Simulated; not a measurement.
# C8Ca4, a composed functional: a self-consistent calculation at fixed positions

Program: an electronic-structure code (development build), plane waves with its own PAW datasets. The cell is strained, with displaced atoms. It was generated, and needn't be a real material.

## Input

Lengths are in Å, energies in eV and positions fractional. Keys for the starting density, mixing and convergence are left out.

```yaml
crystal:
  lattice:
    - [4.01839259, 5.66870607, 0.11946062]
    - [4.11727127, -5.75321984, -0.08656932]
    - [0.14836478, 0.15506079, -3.8859515]
  atoms:
    - { symbol: C, position: [0.30993291, 0.05870933, 0.80912559] }
    - { symbol: C, position: [0.6881543, 0.94187067, 0.1916401] }
    - { symbol: Ca, position: [0.51301787, 0.22889824, 0.28531825] }
    - { symbol: Ca, position: [0.48785259, 0.77402315, 0.72003994] }
    - { symbol: Ca, position: [0.98345342, 0.76695329, 0.21782023] }
    - { symbol: Ca, position: [0.0137879, 0.23474527, 0.78446075] }
    - { symbol: C, position: [0.19024571, 0.94084506, 0.67908833] }
    - { symbol: C, position: [0.80851673, 0.05493098, 0.31702509] }
    - { symbol: C, position: [0.7516988, 0.42952687, 0.68044705] }
    - { symbol: C, position: [0.24863959, 0.57227412, 0.31454149] }
    - { symbol: C, position: [0.75141372, 0.57059692, 0.80309075] }
    - { symbol: C, position: [0.24645456, 0.42991202, 0.18719451] }
kpoints:
  mp_grid: { grid: [3, 3, 5], shift: [0.5, 0.0, 0.0] }
magnetization:
  spin_polarized: false
scf:
  occupations: { method: gaussian, width: 0.2589 }
  lower_state_search: "off"
hamiltonian:
  pseudopotentials: { kind: paw }
  xc: { exchange: { rpw86: 0.66, slater: 0.34 }, correlation: lda }
basis:
  ecutwfc: 420
```

## Result

- Free energy: -9341.6444 eV per cell, -778.4704 eV per atom (its zero depends on the PAW datasets)
- Energy extrapolated to zero smearing: -9341.6444 eV per cell
- Valence electrons: 72
- k-points at the start of the run: 23
- Spin: not polarised

Electrons near each atom are the smooth valence density's integral over a sphere (radii in Å: C 1.06, Ca 1.40). The spheres may overlap, only waves up to 11 Å⁻¹ are summed, and the values aren't ionic charges.

| Atom | Electrons |
|---|---|
| C 1 | 4.74 |
| C 2 | 4.81 |
| Ca 3 | 8.52 |
| Ca 4 | 8.52 |
| Ca 5 | 8.51 |
| Ca 6 | 8.51 |
| C 7 | 4.73 |
| C 8 | 4.80 |
| C 9 | 4.68 |
| C 10 | 4.64 |
| C 11 | 4.68 |
| C 12 | 4.64 |

Long-wave Fourier components of the smooth valence density, as its integral over the cell times exp(-iG·r), in electrons:

| h k l | d, Å | Re | Im |
|---|---|---|---|
| 0 1 0 | 6.686 | 4.57 | 0.10 |
| 1 0 0 | 6.562 | 0.09 | 0.18 |
| 1 -1 0 | 5.710 | -0.61 | 0.04 |
| 1 1 0 | 4.065 | -0.99 | 0.03 |
| 0 0 1 | 3.889 | -0.64 | 0.01 |
| 1 -2 0 | 3.474 | -0.10 | 0.03 |
| 2 -1 0 | 3.421 | 7.04 | 0.15 |
| 1 0 1 | 3.406 | 4.54 | -0.26 |
| 0 1 1 | 3.384 | -0.03 | -0.05 |
| 0 2 0 | 3.343 | -9.28 | 0.39 |
| 0 1 -1 | 3.340 | -0.28 | 0.08 |
| 1 0 -1 | 3.288 | 1.88 | -0.16 |
| 2 0 0 | 3.281 | 5.28 | 0.00 |
| 1 -1 1 | 3.248 | -1.24 | 0.40 |

This state isn't known to be the ground state.
